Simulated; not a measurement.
# NdAs2Ni2, r2SCAN: a self-consistent calculation at fixed positions

Program: an electronic-structure code (development build), plane waves with its own PAW datasets. The cell is a known structure type with other elements put in, then strained and with its atoms displaced. It was generated, and needn't be a real material.

## Input

Lengths are in Å, energies in eV and positions fractional. Keys for the starting density, mixing and convergence are left out.

```yaml
crystal:
  lattice:
    - [-0.010546, 4.108056, -0.110534]
    - [4.306391, -0.010546, 0.154621]
    - [1.962374, 2.181399, -4.683527]
  atoms:
    - { symbol: Nd, position: [0.012771, 0.001423, 0.984051] }
    - { symbol: As, position: [0.364467, 0.376601, 0.248465] }
    - { symbol: As, position: [0.632415, 0.622826, 0.745595] }
    - { symbol: Ni, position: [0.759689, 0.24819, 0.488096] }
    - { symbol: Ni, position: [0.239139, 0.753128, 0.496994] }
kpoints:
  mp_grid: { grid: [5, 5, 4], shift: [0.5, 0.0, 0.0] }
magnetization:
  spin_polarized: false
scf:
  occupations: { method: gaussian, width: 0.0878 }
  lower_state_search: standard
hamiltonian:
  pseudopotentials: { kind: paw }
  xc: r2scan
basis:
  ecutwfc: 500
```

## Result

- Free energy: -28765.8506 eV per cell, -5753.1701 eV per atom (its zero depends on the PAW datasets)
- Energy extrapolated to zero smearing: -28765.8131 eV per cell
- Valence electrons: 80
- k-points at the start of the run: 51
- Spin: not polarised

Electrons near each atom are the smooth valence density's integral over a sphere (radii in Å: Nd 1.40, As 1.40, Ni 1.38). The spheres may overlap, only waves up to 11 Å⁻¹ are summed, and the values aren't ionic charges.

| Atom | Electrons |
|---|---|
| Nd 1 | 11.56 |
| As 2 | 14.52 |
| As 3 | 14.51 |
| Ni 4 | 17.93 |
| Ni 5 | 17.93 |

Long-wave Fourier components of the smooth valence density, as its integral over the cell times exp(-iG·r), in electrons:

| h k l | d, Å | Re | Im |
|---|---|---|---|
| 0 0 1 | 4.691 | -22.2 | -0.50 |
| 0 1 0 | 4.023 | -7.55 | -0.11 |
| 1 0 1 | 3.837 | -9.70 | -0.38 |
| 0 1 1 | 3.800 | -8.85 | 0.39 |
| 1 0 0 | 3.686 | -4.99 | -0.80 |
| 1 -1 0 | 2.970 | -0.82 | -0.52 |
| 1 1 1 | 2.965 | -0.85 | -0.59 |
| 0 1 -1 | 2.624 | 18.7 | -0.83 |
| 1 -1 1 | 2.620 | 31.9 | 1.58 |
| 1 0 2 | 2.556 | 17.5 | 1.22 |
| 1 1 0 | 2.520 | 29.1 | -0.47 |
| 1 1 2 | 2.493 | 30.0 | 2.88 |
| 0 1 2 | 2.443 | 19.0 | 1.56 |
| 1 0 -1 | 2.424 | 15.3 | -0.86 |

This state isn't known to be the ground state.
